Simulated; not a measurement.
# ErCo3, PBE: a self-consistent calculation at fixed positions

Program: an electronic-structure code (development build), plane waves with its own PAW datasets. The cell is a known structure type with other elements put in, then strained and with its atoms displaced. It was generated, and needn't be a real material.

## Input

Lengths are in Å, energies in eV and positions fractional. Keys for the starting density, mixing and convergence are left out.

```yaml
crystal:
  lattice:
    - [3.85492, -0.090118, 0.140136]
    - [-0.090118, 3.902599, -0.031422]
    - [0.140136, -0.031422, 3.848642]
  atoms:
    - { symbol: Er, position: [0.013069, 0.970456, 0.003734] }
    - { symbol: Co, position: [0.019347, 0.508683, 0.493563] }
    - { symbol: Co, position: [0.508168, 0.982366, 0.505217] }
    - { symbol: Co, position: [0.49489, 0.492998, 0.956984] }
kpoints:
  mp_grid: { grid: [5, 5, 5], shift: [0.5, 0.0, 0.0] }
magnetization:
  spin_polarized: false
scf:
  occupations: { method: fermi_dirac }
  lower_state_search: "off"
hamiltonian:
  pseudopotentials: { kind: paw }
  xc: pbe
basis:
  ecutwfc: 420
```

## Result

- Free energy: -27463.0924 eV per cell, -6865.7731 eV per atom (its zero depends on the PAW datasets)
- Energy extrapolated to zero smearing: -27462.7164 eV per cell
- Valence electrons: 73
- k-points at the start of the run: 63
- Spin: not polarised

Electrons near each atom are the smooth valence density's integral over a sphere (radii in Å: Er 1.40, Co 1.39). The spheres may overlap, only waves up to 11 Å⁻¹ are summed, and the values aren't ionic charges.

| Atom | Electrons |
|---|---|
| Er 1 | 20.40 |
| Co 2 | 16.63 |
| Co 3 | 16.63 |
| Co 4 | 16.64 |

Long-wave Fourier components of the smooth valence density, as its integral over the cell times exp(-iG·r), in electrons:

| h k l | d, Å | Re | Im |
|---|---|---|---|
| 0 1 0 | 3.899 | 2.40 | 4.84 |
| 1 0 0 | 3.844 | 2.56 | -2.82 |
| 0 0 1 | 3.841 | 2.20 | 3.26 |
| 1 0 1 | 2.821 | 2.22 | -5.14 |
| 1 -1 0 | 2.802 | 1.41 | -1.04 |
| 0 1 -1 | 2.755 | 1.75 | 2.67 |
| 0 1 1 | 2.718 | 2.07 | -2.60 |
| 1 1 0 | 2.677 | 1.68 | 3.66 |
| 1 0 -1 | 2.624 | 1.98 | 3.65 |
| 1 -1 1 | 2.334 | 43.2 | -3.03 |
| 1 1 1 | 2.240 | 42.0 | 3.32 |
| 1 -1 -1 | 2.199 | 41.3 | -8.00 |
| 1 1 -1 | 2.155 | 40.9 | -1.81 |
| 0 2 0 | 1.950 | 36.9 | 5.44 |

This state isn't known to be the ground state.
